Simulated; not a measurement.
# AgCuAs4Ce2, PBE: a self-consistent calculation at fixed positions

Program: an electronic-structure code (development build), plane waves with its own PAW datasets. The cell is a crystal's, with a point defect. It was generated, and needn't be a real material.

## Input

Lengths are in Å, energies in eV and positions fractional. Keys for the starting density, mixing and convergence are left out.

```yaml
crystal:
  lattice:
    - [4.227739, -0.059784, -0.155472]
    - [-0.059784, 4.155474, -0.048715]
    - [-0.401335, -0.125752, 10.409965]
  atoms:
    - { symbol: Ag, position: [0.775376, 0.241926, 0.995756] }
    - { symbol: Cu, position: [0.241501, 0.762679, 0.000519] }
    - { symbol: As, position: [0.258555, 0.258421, 0.175775] }
    - { symbol: As, position: [0.752207, 0.73091, 0.821658] }
    - { symbol: Ce, position: [0.230448, 0.237805, 0.735988] }
    - { symbol: Ce, position: [0.766343, 0.759571, 0.271439] }
    - { symbol: As, position: [0.734077, 0.256639, 0.503225] }
    - { symbol: As, position: [0.244998, 0.756017, 0.502437] }
kpoints:
  mp_grid: { grid: [4, 4, 2], shift: [0.0, 0.5, 0.5] }
magnetization:
  spin_polarized: false
scf:
  occupations: { method: fermi_dirac }
  lower_state_search: "off"
hamiltonian:
  pseudopotentials: { kind: paw }
  xc: pbe
basis:
  ecutwfc: 420
```

## Result

- Free energy: -46797.2503 eV per cell, -5849.6563 eV per atom (its zero depends on the PAW datasets)
- Energy extrapolated to zero smearing: -46797.0436 eV per cell
- Valence electrons: 122
- k-points at the start of the run: 16
- Spin: not polarised

Electrons near each atom are the smooth valence density's integral over a sphere (radii in Å: Ag 1.40, Cu 1.40, As 1.40, Ce 1.40). The spheres may overlap, only waves up to 11 Å⁻¹ are summed, and the values aren't ionic charges.

| Atom | Electrons |
|---|---|
| Ag 1 | 18.07 |
| Cu 2 | 18.29 |
| As 3 | 14.04 |
| As 4 | 14.07 |
| Ce 5 | 9.27 |
| Ce 6 | 9.27 |
| As 7 | 13.87 |
| As 8 | 13.87 |

Long-wave Fourier components of the smooth valence density, as its integral over the cell times exp(-iG·r), in electrons:

| h k l | d, Å | Re | Im |
|---|---|---|---|
| 0 0 1 | 10.386 | 18.3 | 1.10 |
| 0 0 2 | 5.193 | 27.3 | 0.35 |
| 1 0 0 | 4.217 | 3.60 | -1.38 |
| 0 1 0 | 4.153 | 0.91 | 1.11 |
| 1 0 -1 | 4.015 | 12.1 | -2.78 |
| 0 1 -1 | 3.890 | 8.52 | 1.39 |
| 0 1 1 | 3.823 | -6.45 | 0.27 |
| 1 0 1 | 3.808 | -5.11 | -1.07 |
| 0 0 3 | 3.462 | -10.3 | 1.33 |
| 1 0 -2 | 3.402 | 21.7 | -2.81 |
| 0 1 -2 | 3.284 | 20.7 | 2.08 |
| 0 1 2 | 3.204 | -15.8 | 1.14 |
| 1 0 2 | 3.159 | -18.0 | -1.46 |
| 1 -1 0 | 3.004 | -17.7 | -2.77 |

This state isn't known to be the ground state.
